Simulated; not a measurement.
# Se4Fe4, PBE: a self-consistent calculation at fixed positions

Program: an electronic-structure code (development build), plane waves with its own PAW datasets. The cell is strained, with displaced atoms. It was generated, and needn't be a real material.

## Input

Lengths are in Å, energies in eV and positions fractional. Keys for the starting density, mixing and convergence are left out.

```yaml
crystal:
  lattice:
    - [7.494934, 0.074279, -0.040155]
    - [0.03714, 3.866564, 0.020074]
    - [-0.02928, 0.029275, 5.636105]
  atoms:
    - { symbol: Se, position: [0.965569, 0.514724, 0.290812] }
    - { symbol: Se, position: [0.504775, 0.4443, 0.271664] }
    - { symbol: Se, position: [0.263703, 0.068773, 0.712588] }
    - { symbol: Se, position: [0.745492, 0.07324, 0.767078] }
    - { symbol: Fe, position: [0.000285, 0.935919, 0.978222] }
    - { symbol: Fe, position: [0.506754, 0.015565, 0.006572] }
    - { symbol: Fe, position: [0.261955, 0.517999, 0.015854] }
    - { symbol: Fe, position: [0.764479, 0.508917, 0.027177] }
kpoints:
  mp_grid: { grid: [3, 5, 3], shift: [0.5, 0.5, 0.5] }
magnetization:
  spin_polarized: false
scf:
  occupations: { method: fermi_dirac }
  lower_state_search: "off"
hamiltonian:
  pseudopotentials: { kind: paw }
  xc: pbe
basis:
  ecutwfc: 420
```

## Result

- Free energy: -39797.7327 eV per cell, -4974.7166 eV per atom (its zero depends on the PAW datasets)
- Energy extrapolated to zero smearing: -39797.5574 eV per cell
- Valence electrons: 128
- k-points at the start of the run: 23
- Spin: not polarised

Electrons near each atom are the smooth valence density's integral over a sphere (radii in Å: Se 1.40, Fe 1.40). The spheres may overlap, only waves up to 11 Å⁻¹ are summed, and the values aren't ionic charges.

| Atom | Electrons |
|---|---|
| Se 1 | 15.14 |
| Se 2 | 15.18 |
| Se 3 | 14.94 |
| Se 4 | 15.29 |
| Fe 5 | 15.72 |
| Fe 6 | 15.95 |
| Fe 7 | 15.62 |
| Fe 8 | 16.21 |

Long-wave Fourier components of the smooth valence density, as the integral over the cell of the density times exp(-iG·r), in electrons:

| h k l | d, Å | Re | Im |
|---|---|---|---|
| 1 0 0 | 7.494 | -1.78 | 4.27 |
| 0 0 1 | 5.636 | 49.8 | -2.38 |
| 1 0 -1 | 4.527 | -4.97 | 2.73 |
| 1 0 1 | 4.481 | 2.64 | 5.57 |
| 0 1 0 | 3.866 | -2.62 | -7.87 |
| 2 0 0 | 3.747 | -0.62 | 8.94 |
| 1 1 0 | 3.463 | -1.78 | 9.19 |
| 1 -1 0 | 3.409 | -3.69 | -14.1 |
| 0 1 1 | 3.204 | 8.46 | 51.7 |
| 0 1 -1 | 3.172 | -4.11 | -39.1 |
| 2 0 -1 | 3.136 | -5.44 | 39.5 |
| 2 0 1 | 3.105 | 0.81 | -36.7 |
| 1 1 1 | 2.957 | 2.66 | 10.6 |
| 1 1 -1 | 2.945 | 2.54 | 7.68 |

This state isn't known to be the ground state. Spin polarisation was switched off, and a magnetic state may lie much lower.
